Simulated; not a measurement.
# CdPr, r2SCAN +U: a self-consistent calculation at fixed positions

Program: an electronic-structure code (development build), plane waves with its own PAW datasets. The cell is a known structure type with other elements put in, then strained and with its atoms displaced. It was generated, and needn't be a real material.

## Input

Lengths are in Å, energies in eV and positions fractional. Keys for the starting density, mixing and convergence are left out.

```yaml
crystal:
  lattice:
    - [4.066571, -0.152616, -0.011719]
    - [-0.152616, 3.868632, -0.002312]
    - [-0.011719, -0.002312, 3.857769]
  atoms:
    - { symbol: Cd, position: [0.493872, 0.489312, 0.489696] }
    - { symbol: Pr, position: [0.99507, 0.998378, 0.981467] }
kpoints:
  mp_grid: { grid: [5, 5, 5], shift: [0.5, 0.5, 0.0] }
magnetization:
  spin_polarized: false
scf:
  occupations: { method: fermi_dirac, width: 0.0431 }
hamiltonian:
  pseudopotentials: { kind: paw }
  xc: r2scan
  hubbard:
    projectors: all-electron-ortho-atomic
    sites: [{ species: Cd, l: d, u_eff: 9.04 }]
basis:
  ecutwfc: 500
```

## Result

- Free energy: -15215.5802 eV per cell, -7607.7901 eV per atom (its zero depends on the PAW datasets)
- Energy extrapolated to zero smearing: -15215.5345 eV per cell
- Valence electrons: 33
- k-points at the start of the run: 63
- Spin: not polarised

Electrons near each atom are the smooth valence density's integral over a sphere (radii in Å: Cd 1.40, Pr 1.40). The spheres may overlap, only waves up to 11 Å⁻¹ are summed, and the values aren't ionic charges.

| Atom | Electrons |
|---|---|
| Cd 1 | 18.80 |
| Pr 2 | 10.35 |

Eigenvalues of the Hubbard occupation matrices (for one spin):

- Cd 1 4d: 0.99 0.99 1.00 1.00 1.00

Long-wave Fourier components of the smooth valence density, as the integral over the cell of the density times exp(-iG·r), in electrons:

| h k l | d, Å | Re | Im |
|---|---|---|---|
| 1 0 0 | 4.057 | -8.11 | -0.37 |
| 0 1 0 | 3.860 | -8.11 | -0.97 |
| 0 0 1 | 3.858 | -8.17 | -0.14 |
| 1 -1 0 | 2.911 | 18.5 | -0.27 |
| 1 0 -1 | 2.804 | 17.8 | -0.76 |
| 1 0 1 | 2.787 | 17.6 | 2.05 |
| 0 1 -1 | 2.731 | 17.4 | -0.48 |
| 0 1 1 | 2.727 | 17.2 | 2.26 |
| 1 1 0 | 2.695 | 17.1 | 1.51 |
| 1 -1 -1 | 2.327 | -7.11 | 0.66 |
| 1 -1 1 | 2.320 | -7.15 | 0.12 |
| 1 1 -1 | 2.215 | -6.98 | -0.67 |
| 1 1 1 | 2.204 | -6.86 | -1.22 |
| 2 0 0 | 2.029 | 12.0 | 0.88 |

This state isn't known to be the ground state. Spin polarisation was switched off, and a magnetic state may lie much lower.
